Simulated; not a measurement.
# Al4As4, PBE0: a self-consistent calculation at fixed positions

Program: an electronic-structure code (development build), plane waves with its own PAW datasets. The cell is a known structure type with other elements put in, then strained and with its atoms displaced. It was generated, and needn't be a real material.

## Input

Lengths are in Å, energies in eV and positions fractional. Keys for the starting density, mixing and convergence are left out.

```yaml
crystal:
  lattice:
    - [6.4141, 0.011452, -0.024322]
    - [0.010567, 5.916739, 0.003524]
    - [-0.013627, 0.00214, 3.615652]
  atoms:
    - { symbol: Al, position: [0.191088, 0.012945, 0.284491] }
    - { symbol: Al, position: [0.805129, 0.008164, 0.75531] }
    - { symbol: Al, position: [0.691758, 0.478514, 0.754993] }
    - { symbol: Al, position: [0.293147, 0.502736, 0.239642] }
    - { symbol: As, position: [0.580787, 0.208694, 0.242864] }
    - { symbol: As, position: [0.41458, 0.808712, 0.720132] }
    - { symbol: As, position: [0.078474, 0.291648, 0.739334] }
    - { symbol: As, position: [0.934549, 0.707857, 0.288464] }
kpoints:
  mp_grid: { grid: [2, 2, 4], shift: [0, 0, 0] }
magnetization:
  spin_polarized: false
scf:
  occupations: { method: methfessel_paxton, width: 0.029 }
hamiltonian:
  pseudopotentials: { kind: paw }
  xc: pbe0
basis:
  ecutwfc: 420
```

## Result

The hybrid ran on the mesh above. Its free energy and density were then corrected to a 3×3×5 mesh, by adding the change that a PBE run showed between the two meshes.

- Free energy: -21581.9139 eV per cell, -2697.7392 eV per atom (its zero depends on the PAW datasets)
- Valence electrons: 72
- k-points at the start of the run: 12
- Spin: not polarised

Electrons near each atom are the smooth valence density's integral over a sphere (radii in Å: Al 1.40, As 1.40). The spheres may overlap, only waves up to 11 Å⁻¹ are summed, and the values aren't ionic charges.

| Atom | Electrons |
|---|---|
| Al 1 | 2.31 |
| Al 2 | 2.19 |
| Al 3 | 2.14 |
| Al 4 | 2.17 |
| As 5 | 14.37 |
| As 6 | 14.24 |
| As 7 | 14.40 |
| As 8 | 14.26 |

Long-wave Fourier components of the smooth valence density, as its integral over the cell times exp(-iG·r), in electrons:

| h k l | d, Å | Re | Im |
|---|---|---|---|
| 1 0 0 | 6.414 | 1.04 | -1.40 |
| 0 1 0 | 5.917 | 1.31 | -0.93 |
| 1 1 0 | 4.357 | -9.01 | 0.47 |
| 1 -1 0 | 4.341 | -11.9 | -1.38 |
| 0 0 1 | 3.616 | -5.14 | 0.13 |
| 2 0 0 | 3.207 | 21.7 | -0.96 |
| 1 0 -1 | 3.160 | -18.8 | 0.53 |
| 1 0 1 | 3.139 | 15.4 | 0.84 |
| 0 1 1 | 3.087 | 0.36 | -2.94 |
| 0 1 -1 | 3.083 | -0.23 | -4.94 |
| 0 2 0 | 2.958 | -31.8 | 1.74 |
| 2 1 0 | 2.824 | -30.6 | 1.86 |
| 2 -1 0 | 2.815 | 30.4 | 0.60 |
| 1 1 -1 | 2.788 | -31.2 | 2.38 |

This state isn't known to be the ground state.
